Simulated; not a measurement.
# Ca2C2N4, PBE: a self-consistent calculation at fixed positions

Program: an electronic-structure code (development build), plane waves with its own PAW datasets. The cell is a slab in vacuum. It was generated, and needn't be a real material.

## Input

Lengths are in Å, energies in eV and positions fractional. Keys for the starting density, mixing and convergence are left out.

```yaml
crystal:
  lattice:
    - [3.732203, 0.0, 0.0]
    - [1.776326, -5.075649, 0.0]
    - [0.0, 0.0, 22.93141186]
  atoms:
    - { symbol: Ca, position: [0.679572, 0.865769, 0.47581038] }
    - { symbol: Ca, position: [0.228398, 0.751894, 0.61206207] }
    - { symbol: C, position: [0.368352, 0.461871, 0.40455139] }
    - { symbol: C, position: [0.972331, 0.323058, 0.54070162] }
    - { symbol: "N", position: [0.509978, 0.213985, 0.38793793] }
    - { symbol: "N", position: [0.057892, 0.072937, 0.52853055] }
    - { symbol: "N", position: [0.245575, 0.715362, 0.41416611] }
    - { symbol: "N", position: [0.840249, 0.554274, 0.55413153] }
kpoints:
  mp_grid: { grid: [5, 4, 1], shift: [0.5, 0.0, 0.0] }
magnetization:
  spin_polarized: false
scf:
  occupations: { method: fermi_dirac }
hamiltonian:
  pseudopotentials: { kind: paw }
  xc: pbe
basis:
  ecutwfc: 420
efield:
  axis: 3
  dipole_correction: true
```

## Result

- Free energy: -5672.8401 eV per cell, -709.1050 eV per atom (its zero depends on the PAW datasets)
- Energy extrapolated to zero smearing: -5672.7446 eV per cell
- Valence electrons: 48
- k-points at the start of the run: 11
- Spin: not polarised

Electrons near each atom are the smooth valence density's integral over a sphere (radii in Å: Ca 1.40, C 1.06, N 1.02). The spheres may overlap, only waves up to 11 Å⁻¹ are summed, and the values aren't ionic charges.

| Atom | Electrons |
|---|---|
| Ca 1 | 8.50 |
| Ca 2 | 8.35 |
| C 3 | 4.71 |
| C 4 | 5.02 |
| N 5 | 4.89 |
| N 6 | 5.17 |
| N 7 | 5.05 |
| N 8 | 5.37 |

Long-wave Fourier components of the smooth valence density, as its integral over the cell times exp(-iG·r), in electrons:

| h k l | d, Å | Re | Im |
|---|---|---|---|
| 0 0 1 | 22.931 | -41.9 | 0.32 |
| 0 0 2 | 11.466 | 26.6 | -0.29 |
| 0 0 3 | 7.644 | -9.04 | 0.26 |
| 0 0 4 | 5.733 | -4.06 | -0.85 |
| 0 1 0 | 5.076 | 0.82 | 9.43 |
| 0 1 1 | 4.956 | -5.76 | -8.32 |
| 0 1 -1 | 4.956 | 3.09 | -7.83 |
| 0 1 2 | 4.641 | 8.31 | 5.37 |
| 0 1 -2 | 4.641 | -2.85 | 3.88 |
| 0 0 5 | 4.586 | 9.25 | 2.18 |
| 0 1 3 | 4.228 | -6.86 | -2.18 |
| 0 1 -3 | 4.228 | -2.35 | 1.00 |
| 0 0 6 | 3.822 | -7.18 | -3.74 |
| 0 1 4 | 3.800 | 2.29 | 0.20 |

This state isn't known to be the ground state.
